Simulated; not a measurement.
# AgPtCu3, PBE: a self-consistent calculation at fixed positions

Program: an electronic-structure code (development build), plane waves with its own PAW datasets. The cell is a known structure type with other elements put in, at an estimated volume. It was generated, and needn't be a real material.

## Input

Lengths are in Å, energies in eV and positions fractional. Keys for the starting density, mixing and convergence are left out.

```yaml
crystal:
  lattice:
    - [4.188157, 0.0, 0.0]
    - [0.0, 4.188157, 0.0]
    - [0.0, 0.0, 4.188157]
  atoms:
    - { symbol: Ag, position: [0.0, 0.0, 0.0] }
    - { symbol: Pt, position: [0.5, 0.5, 0.5] }
    - { symbol: Cu, position: [0.0, 0.5, 0.5] }
    - { symbol: Cu, position: [0.5, 0.0, 0.5] }
    - { symbol: Cu, position: [0.5, 0.5, 0.0] }
kpoints:
  mp_grid: { grid: [4, 4, 4], shift: [0.5, 0.5, 0.5] }
magnetization:
  spin_polarized: false
scf:
  occupations: { method: fermi_dirac }
  lower_state_search: "off"
hamiltonian:
  pseudopotentials: { kind: paw }
  xc: pbe
basis:
  ecutwfc: 420
```

## Result

- Free energy: -39981.4223 eV per cell, -7996.2845 eV per atom (its zero depends on the PAW datasets)
- Energy extrapolated to zero smearing: -39981.3672 eV per cell
- Valence electrons: 94
- k-points at the start of the run: 4
- Spin: not polarised

Electrons near each atom are the smooth valence density's integral over a sphere (radii in Å: Ag 1.40, Pt 1.40, Cu 1.40). The spheres may overlap, only waves up to 11 Å⁻¹ are summed, and the values aren't ionic charges.

| Atom | Electrons |
|---|---|
| Ag 1 | 17.88 |
| Pt 2 | 18.60 |
| Cu 3 | 19.53 |
| Cu 4 | 19.53 |
| Cu 5 | 19.53 |

Long-wave Fourier components of the smooth valence density, as its integral over the cell times exp(-iG·r), in electrons:

| h k l | d, Å | Re | Im |
|---|---|---|---|
| 0 0 1 | 4.188 | -14.9 | 0.00 |
| 0 1 0 | 4.188 | -14.9 | 0.00 |
| 1 0 0 | 4.188 | -14.9 | 0.00 |
| 0 1 1 | 2.962 | 8.76 | 0.00 |
| 0 1 -1 | 2.962 | 8.76 | 0.00 |
| 1 0 1 | 2.962 | 8.76 | 0.00 |
| 1 0 -1 | 2.962 | 8.76 | 0.00 |
| 1 1 0 | 2.962 | 8.76 | 0.00 |
| 1 -1 0 | 2.962 | 8.76 | 0.00 |
| 1 1 1 | 2.418 | 40.9 | 0.00 |
| 1 1 -1 | 2.418 | 40.9 | 0.00 |
| 1 -1 1 | 2.418 | 40.9 | 0.00 |
| 1 -1 -1 | 2.418 | 40.9 | 0.00 |
| 0 0 2 | 2.094 | 51.1 | 0.00 |

This state isn't known to be the ground state.
